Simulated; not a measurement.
# Si4Re4Pb2, a composed functional: a self-consistent calculation at fixed positions

Program: an electronic-structure code (development build), plane waves with its own PAW datasets. The cell is a known structure type with other elements put in, then strained and with its atoms displaced. It was generated, and needn't be a real material.

## Input

Lengths are in Å, energies in eV and positions fractional. Keys for the starting density, mixing and convergence are left out.

```yaml
crystal:
  lattice:
    - [0.017178, 4.176544, 0.00836]
    - [4.292412, 0.017553, 0.009583]
    - [2.130997, 2.075834, -10.576842]
  atoms:
    - { symbol: Si, position: [0.633504, 0.325779, 0.277274] }
    - { symbol: Si, position: [0.372195, 0.642037, 0.712587] }
    - { symbol: Re, position: [0.964537, 0.734577, 0.581348] }
    - { symbol: Re, position: [0.006641, 0.316727, 0.42046] }
    - { symbol: Re, position: [0.447251, 0.200549, 0.570057] }
    - { symbol: Re, position: [0.560446, 0.819327, 0.421175] }
    - { symbol: Pb, position: [0.164366, 0.939527, 0.176104] }
    - { symbol: Pb, position: [0.777466, 0.079524, 0.844883] }
    - { symbol: Si, position: [0.707468, 0.46271, 0.074453] }
    - { symbol: Si, position: [0.291933, 0.508786, 0.920756] }
kpoints:
  mp_grid: { grid: [5, 4, 2], shift: [0.0, 0.5, 0.5] }
magnetization:
  spin_polarized: false
scf:
  occupations: { method: fermi_dirac }
  lower_state_search: "off"
hamiltonian:
  pseudopotentials: { kind: paw }
  xc: { exchange: { slater: 0.8, rpbe: 0.2 }, correlation: lyp }
basis:
  ecutwfc: 420
```

## Result

- Free energy: -67876.2286 eV per cell, -6787.6229 eV per atom (its zero depends on the PAW datasets)
- Energy extrapolated to zero smearing: -67876.1226 eV per cell
- Valence electrons: 104
- k-points at the start of the run: 20
- Spin: not polarised

Electrons near each atom are the smooth valence density's integral over a sphere (radii in Å: Si 1.40, Re 1.40, Pb 1.40). The spheres may overlap, only waves up to 11 Å⁻¹ are summed, and the values aren't ionic charges.

| Atom | Electrons |
|---|---|
| Si 1 | 3.88 |
| Si 2 | 3.80 |
| Re 3 | 13.76 |
| Re 4 | 13.80 |
| Re 5 | 13.81 |
| Re 6 | 13.84 |
| Pb 7 | 12.00 |
| Pb 8 | 11.98 |
| Si 9 | 3.34 |
| Si 10 | 3.33 |

Long-wave Fourier components of the smooth valence density, as its integral over the cell times exp(-iG·r), in electrons:

| h k l | d, Å | Re | Im |
|---|---|---|---|
| 0 0 1 | 10.586 | -32.1 | -1.38 |
| 0 0 2 | 5.293 | 14.8 | 1.85 |
| 0 1 0 | 4.210 | 13.9 | -1.25 |
| 0 1 1 | 4.203 | 6.02 | -2.04 |
| 1 0 0 | 4.101 | 3.92 | 3.69 |
| 1 0 1 | 4.094 | -6.41 | -3.00 |
| 0 1 -1 | 3.675 | 0.90 | -0.76 |
| 0 1 2 | 3.660 | 2.12 | -1.81 |
| 1 0 -1 | 3.600 | 10.2 | 2.14 |
| 1 0 2 | 3.588 | -18.0 | -0.30 |
| 0 0 3 | 3.529 | -19.2 | 3.33 |
| 0 1 -2 | 3.021 | -12.5 | -0.47 |
| 0 1 3 | 3.008 | -14.0 | 6.56 |
| 1 1 1 | 3.006 | -1.47 | -0.33 |

This state isn't known to be the ground state.
